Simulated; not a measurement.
# CeAu2In, PBE with spin-orbit coupling: a self-consistent calculation at fixed positions

Program: an electronic-structure code (development build), plane waves with its own PAW datasets. The cell is strained, with displaced atoms. It was generated, and needn't be a real material.

## Input

Lengths are in Å, energies in eV and positions fractional. Keys for the starting density, mixing and convergence are left out.

```yaml
crystal:
  lattice:
    - [0.039036, 3.430319, 3.460488]
    - [3.447586, 0.009386, 3.490138]
    - [3.529047, 3.541429, -0.072074]
  atoms:
    - { symbol: Ce, position: [0.00172, 0.993697, 0.999289], spin: 1, spin_axis: [0.70579, 0.70827, -0.01441] }
    - { symbol: Au, position: [0.258074, 0.24131, 0.257121] }
    - { symbol: Au, position: [0.747155, 0.756525, 0.75312] }
    - { symbol: In, position: [0.487434, 0.510313, 0.503548] }
kpoints:
  mp_grid: { grid: [5, 5, 4], shift: [0.0, 0.0, 0.5] }
magnetization:
  noncollinear: true
  spin_orbit: true
scf:
  occupations: { method: fermi_dirac }
hamiltonian:
  pseudopotentials: { kind: paw_fr }
  xc: pbe
basis:
  ecutwfc: 420
```

## Result

- Free energy: -38557.4035 eV per cell, -9639.3509 eV per atom (its zero depends on the PAW datasets)
- Energy extrapolated to zero smearing: -38557.3077 eV per cell
- Valence electrons: 63
- k-points at the start of the run: 100
- Spin: spinor wavefunctions, with every site's spin moment under 0.01 μB

Electrons near each atom are the smooth valence density's integral over a sphere (radii in Å: Ce 1.40, Au 1.40, In 1.40). The spheres may overlap, only waves up to 11 Å⁻¹ are summed, and the values aren't ionic charges.

| Atom | Electrons |
|---|---|
| Ce 1 | 9.40 |
| Au 2 | 17.92 |
| Au 3 | 17.92 |
| In 4 | 11.49 |

Long-wave Fourier components of the smooth valence density, as its integral over the cell times exp(-iG·r), in electrons:

| h k l | d, Å | Re | Im |
|---|---|---|---|
| 0 0 1 | 4.128 | -2.86 | 0.26 |
| 1 1 1 | 4.017 | -2.59 | 0.31 |
| 0 1 0 | 4.001 | -1.19 | 0.88 |
| 1 0 0 | 3.956 | -3.54 | -0.79 |
| 1 1 0 | 3.510 | -12.2 | 0.55 |
| 1 0 1 | 3.478 | -12.1 | 1.73 |
| 0 1 1 | 3.467 | -12.1 | 0.19 |
| 0 1 -1 | 2.507 | 28.8 | 0.60 |
| 1 1 2 | 2.499 | 28.7 | -1.51 |
| 1 0 -1 | 2.481 | 28.4 | 0.88 |
| 1 2 1 | 2.453 | 27.9 | -0.90 |
| 2 1 1 | 2.436 | 27.7 | -0.60 |
| 1 -1 0 | 2.414 | 27.3 | 0.29 |
| 1 1 -1 | 2.143 | -2.82 | -0.13 |

This state isn't known to be the ground state. An open f shell has many self-consistent states, and a run often ends in a higher one.
